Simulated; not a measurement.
# AsCd, HSE06: a self-consistent calculation at fixed positions

Program: an electronic-structure code (development build), plane waves with its own PAW datasets. The cell is a known structure type with other elements put in, then strained and with its atoms displaced. It was generated, and needn't be a real material.

## Input

Lengths are in Å, energies in eV and positions fractional. Keys for the starting density, mixing and convergence are left out.

```yaml
crystal:
  lattice:
    - [-0.053435, 2.640948, 2.842172]
    - [2.70522, -0.024132, 2.812869]
    - [2.726602, 2.633026, -0.045513]
  atoms:
    - { symbol: As, position: [0.564065, 0.457476, 0.471924] }
    - { symbol: Cd, position: [0.047414, 0.976812, 0.992805] }
kpoints:
  mp_grid: { grid: [3, 4, 3], shift: [0, 0, 0] }
magnetization:
  spin_polarized: false
scf:
  occupations: { method: fermi_dirac }
hamiltonian:
  pseudopotentials: { kind: paw }
  xc: hse06
basis:
  ecutwfc: 420
```

## Result

The hybrid ran on the mesh above. Its free energy and density were then corrected to a 6×6×6 mesh, by adding the change that a PBE run showed between the two meshes.

- Free energy: -13114.9915 eV per cell, -6557.4958 eV per atom (its zero depends on the PAW datasets)
- Valence electrons: 35
- k-points at the start of the run: 19
- Spin: not polarised

Electrons near each atom are the smooth valence density's integral over a sphere (radii in Å: As 1.40, Cd 1.40). The spheres may overlap, only waves up to 11 Å⁻¹ are summed, and the values aren't ionic charges.

| Atom | Electrons |
|---|---|
| As 1 | 14.03 |
| Cd 2 | 18.82 |

Long-wave Fourier components of the smooth valence density, as its integral over the cell times exp(-iG·r), in electrons:

| h k l | d, Å | Re | Im |
|---|---|---|---|
| 1 0 0 | 3.202 | 3.76 | 0.00 |
| 0 0 1 | 3.188 | 3.70 | -1.20 |
| 0 1 0 | 3.160 | 3.74 | -0.73 |
| 1 1 1 | 3.122 | 3.42 | -1.90 |
| 1 1 0 | 2.849 | 22.4 | -3.27 |
| 0 1 1 | 2.742 | 20.8 | 6.41 |
| 1 0 1 | 2.649 | 20.8 | -5.12 |
| 1 0 -1 | 2.003 | 14.7 | -7.01 |
| 1 2 1 | 1.950 | 15.6 | 2.46 |
| 0 1 -1 | 1.946 | 15.8 | 1.53 |
| 2 1 1 | 1.934 | 14.6 | -5.93 |
| 1 -1 0 | 1.917 | 13.2 | -7.98 |
| 1 1 2 | 1.894 | 15.2 | 0.92 |
| 1 1 -1 | 1.714 | 1.61 | 0.39 |

This state isn't known to be the ground state.
